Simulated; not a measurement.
# Ag2Ga2Se4, r2SCAN: a self-consistent calculation at fixed positions

Program: an electronic-structure code (development build), plane waves with its own PAW datasets. The cell is disordered. It was generated, and needn't be a real material.

## Input

Lengths are in Å, energies in eV and positions fractional. Keys for the starting density, mixing and convergence are left out.

```yaml
crystal:
  lattice:
    - [5.757307, -0.366177, 0.400988]
    - [0.196933, 5.794239, -1.170819]
    - [0.709005, -0.10496, 6.038902]
  atoms:
    - { symbol: Ag, position: [0.260674, 0.783208, 0.625529] }
    - { symbol: Ag, position: [0.605272, 0.312051, 0.884292] }
    - { symbol: Ga, position: [0.200617, 0.336922, 0.281844] }
    - { symbol: Ga, position: [0.292079, 0.838548, 0.129894] }
    - { symbol: Se, position: [0.13003, 0.292143, 0.748784] }
    - { symbol: Se, position: [0.773775, 0.59606, 0.462125] }
    - { symbol: Se, position: [0.830002, 0.779217, 0.018263] }
    - { symbol: Se, position: [0.603138, 0.13003, 0.381832] }
kpoints:
  mp_grid: { grid: [3, 3, 3], shift: [0.5, 0.5, 0.0] }
magnetization:
  spin_polarized: false
scf:
  occupations: { method: fermi_dirac }
  lower_state_search: "off"
hamiltonian:
  pseudopotentials: { kind: paw }
  xc: r2scan
basis:
  ecutwfc: 500
```

## Result

- Free energy: -44698.3807 eV per cell, -5587.2976 eV per atom (its zero depends on the PAW datasets)
- Energy extrapolated to zero smearing: -44698.2980 eV per cell
- Valence electrons: 128
- k-points at the start of the run: 14
- Spin: not polarised

Electrons near each atom are the smooth valence density's integral over a sphere (radii in Å: Ag 1.40, Ga 1.40, Se 1.40). The spheres may overlap, only waves up to 11 Å⁻¹ are summed, and the values aren't ionic charges.

| Atom | Electrons |
|---|---|
| Ag 1 | 17.83 |
| Ag 2 | 17.80 |
| Ga 3 | 11.63 |
| Ga 4 | 11.61 |
| Se 5 | 14.79 |
| Se 6 | 14.71 |
| Se 7 | 14.71 |
| Se 8 | 14.74 |

Long-wave Fourier components of the smooth valence density, as the integral over the cell of the density times exp(-iG·r), in electrons:

| h k l | d, Å | Re | Im |
|---|---|---|---|
| 0 0 1 | 5.848 | -4.01 | 3.20 |
| 0 1 0 | 5.783 | -5.94 | -1.27 |
| 1 0 0 | 5.682 | -6.41 | -3.73 |
| 0 1 -1 | 4.613 | -1.40 | 6.93 |
| 1 0 1 | 4.503 | 7.70 | 11.0 |
| 1 -1 0 | 4.061 | -10.0 | -18.3 |
| 1 1 0 | 4.045 | -6.75 | 3.61 |
| 1 -1 1 | 3.868 | 15.8 | -4.27 |
| 1 0 -1 | 3.749 | -4.99 | 0.92 |
| 0 1 1 | 3.745 | 9.80 | -7.56 |
| 1 1 -1 | 3.350 | -1.61 | -5.46 |
| 1 1 1 | 3.304 | 12.9 | 24.3 |
| 1 -1 -1 | 2.975 | 11.8 | -3.76 |
| 0 0 2 | 2.924 | 2.70 | 7.33 |

This state isn't known to be the ground state.
